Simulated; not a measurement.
# As6Te8, PBE: a self-consistent calculation at fixed positions

Program: an electronic-structure code (development build), plane waves with its own PAW datasets. The cell is a known structure type with other elements put in, then strained and with its atoms displaced. It was generated, and needn't be a real material.

## Input

Lengths are in Å, energies in eV and positions fractional. Keys for the starting density, mixing and convergence are left out.

```yaml
crystal:
  lattice:
    - [-0.019371, 4.118779, -0.003647]
    - [8.372665, -2.09857, 0.034125]
    - [2.011073, 0.000132, -11.079554]
  atoms:
    - { symbol: As, position: [0.133559, 0.173925, 0.719894] }
    - { symbol: As, position: [0.951401, 0.870717, 0.297197] }
    - { symbol: Te, position: [0.055244, 0.014434, 0.003142] }
    - { symbol: As, position: [0.81009, 0.658747, 0.666449] }
    - { symbol: As, position: [0.140323, 0.371383, 0.363607] }
    - { symbol: Te, position: [0.061331, 0.023701, 0.49124] }
    - { symbol: Te, position: [0.444633, 0.843514, 0.717806] }
    - { symbol: Te, position: [0.677996, 0.125389, 0.274118] }
    - { symbol: Te, position: [0.205598, 0.425447, 0.821664] }
    - { symbol: Te, position: [0.738944, 0.522572, 0.206334] }
    - { symbol: As, position: [0.291642, 0.758119, 0.97161] }
    - { symbol: As, position: [0.683856, 0.298638, 0.021667] }
    - { symbol: Te, position: [0.760313, 0.338533, 0.541815] }
    - { symbol: Te, position: [0.30394, 0.709187, 0.45468] }
kpoints:
  mp_grid: { grid: [5, 3, 2], shift: [0.0, 0.5, 0.5] }
magnetization:
  spin_polarized: false
scf:
  occupations: { method: fermi_dirac }
  lower_state_search: "off"
hamiltonian:
  pseudopotentials: { kind: paw }
  xc: pbe
basis:
  ecutwfc: 420
```

## Result

- Free energy: -84970.9200 eV per cell, -6069.3514 eV per atom (its zero depends on the PAW datasets)
- Energy extrapolated to zero smearing: -84970.7642 eV per cell
- Valence electrons: 218
- k-points at the start of the run: 15
- Spin: not polarised

Electrons near each atom are the smooth valence density's integral over a sphere (radii in Å: As 1.40, Te 1.40). The spheres may overlap, only waves up to 11 Å⁻¹ are summed, and the values aren't ionic charges.

| Atom | Electrons |
|---|---|
| As 1 | 13.81 |
| As 2 | 13.90 |
| Te 3 | 13.94 |
| As 4 | 13.86 |
| As 5 | 13.99 |
| Te 6 | 14.07 |
| Te 7 | 14.05 |
| Te 8 | 14.07 |
| Te 9 | 14.03 |
| Te 10 | 13.97 |
| As 11 | 13.69 |
| As 12 | 13.64 |
| Te 13 | 14.10 |
| Te 14 | 14.03 |

Long-wave Fourier components of the smooth valence density, as its integral over the cell times exp(-iG·r), in electrons:

| h k l | d, Å | Re | Im |
|---|---|---|---|
| 0 0 1 | 11.087 | -19.0 | 0.00 |
| 0 1 0 | 8.234 | 3.83 | -4.50 |
| 0 1 1 | 7.244 | -6.20 | -6.70 |
| 0 1 -1 | 6.118 | 7.87 | 0.30 |
| 0 0 2 | 5.544 | -1.71 | 8.76 |
| 0 1 2 | 5.023 | 10.3 | -0.59 |
| 0 1 -2 | 4.266 | 6.09 | -3.16 |
| 0 2 0 | 4.117 | -13.3 | 15.5 |
| 0 2 1 | 4.101 | 6.58 | -15.3 |
| 1 -1 0 | 4.005 | -3.41 | 0.08 |
| 1 0 0 | 3.987 | 27.7 | -4.62 |
| 1 -1 -1 | 3.817 | 7.97 | -13.7 |
| 1 0 1 | 3.805 | 15.0 | -8.26 |
| 1 -1 1 | 3.718 | -18.4 | -2.28 |

This state isn't known to be the ground state.
